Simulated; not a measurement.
# Ba, PBE: a self-consistent calculation at fixed positions

Program: an electronic-structure code (development build), plane waves with its own PAW datasets. The cell matches entry 1521321 of the Crystallography Open Database, at 1.003 times its volume per atom.

## Input

Lengths are in Å, energies in eV and positions fractional. Keys for the starting density, mixing and convergence are left out.

```yaml
crystal:
  lattice:
    - [-5.704892, 0.0, 0.0]
    - [0.0, 0.0, 3.913356]
    - [0.0, 3.653133, 1.956678]
  atoms:
    - { symbol: Ba, position: [0.0, 0.0, 0.0] }
kpoints:
  mp_grid: { grid: [3, 5, 5], shift: [0.0, 0.0, 0.5] }
magnetization:
  spin_polarized: false
scf:
  occupations: { method: fermi_dirac, width: 0.0116 }
  lower_state_search: "off"
hamiltonian:
  pseudopotentials: { kind: paw }
  xc: pbe
basis:
  ecutwfc: 420
```

## Result

- Free energy: -5948.9371 eV per cell, -5948.9371 eV per atom (its zero depends on the PAW datasets)
- Energy extrapolated to zero smearing: -5948.9347 eV per cell
- Valence electrons: 10
- k-points at the start of the run: 18
- Spin: not polarised

Electrons near each atom are the smooth valence density's integral over a sphere (radii in Å: Ba 1.40). The spheres may overlap, only waves up to 11 Å⁻¹ are summed, and the values aren't ionic charges.

| Atom | Electrons |
|---|---|
| Ba 1 | 7.36 |

Long-wave Fourier components of the smooth valence density, as its integral over the cell times exp(-iG·r), in electrons:

| h k l | d, Å | Re | Im |
|---|---|---|---|
| 1 0 0 | 5.705 | 7.03 | 0.00 |
| 0 0 1 | 3.653 | 4.41 | 0.00 |
| 0 1 0 | 3.450 | 4.15 | 0.00 |
| 0 1 1 | 3.450 | 4.15 | 0.00 |
| 1 0 1 | 3.076 | 3.55 | 0.00 |
| 1 0 -1 | 3.076 | 3.55 | 0.00 |
| 1 1 0 | 2.952 | 3.31 | 0.00 |
| 1 1 1 | 2.952 | 3.31 | 0.00 |
| 1 -1 0 | 2.952 | 3.31 | 0.00 |
| 1 -1 -1 | 2.952 | 3.31 | 0.00 |
| 2 0 0 | 2.852 | 3.31 | 0.00 |
| 2 0 1 | 2.248 | 1.65 | 0.00 |
| 2 0 -1 | 2.248 | 1.65 | 0.00 |
| 2 1 0 | 2.198 | 1.51 | 0.00 |

This state isn't known to be the ground state.
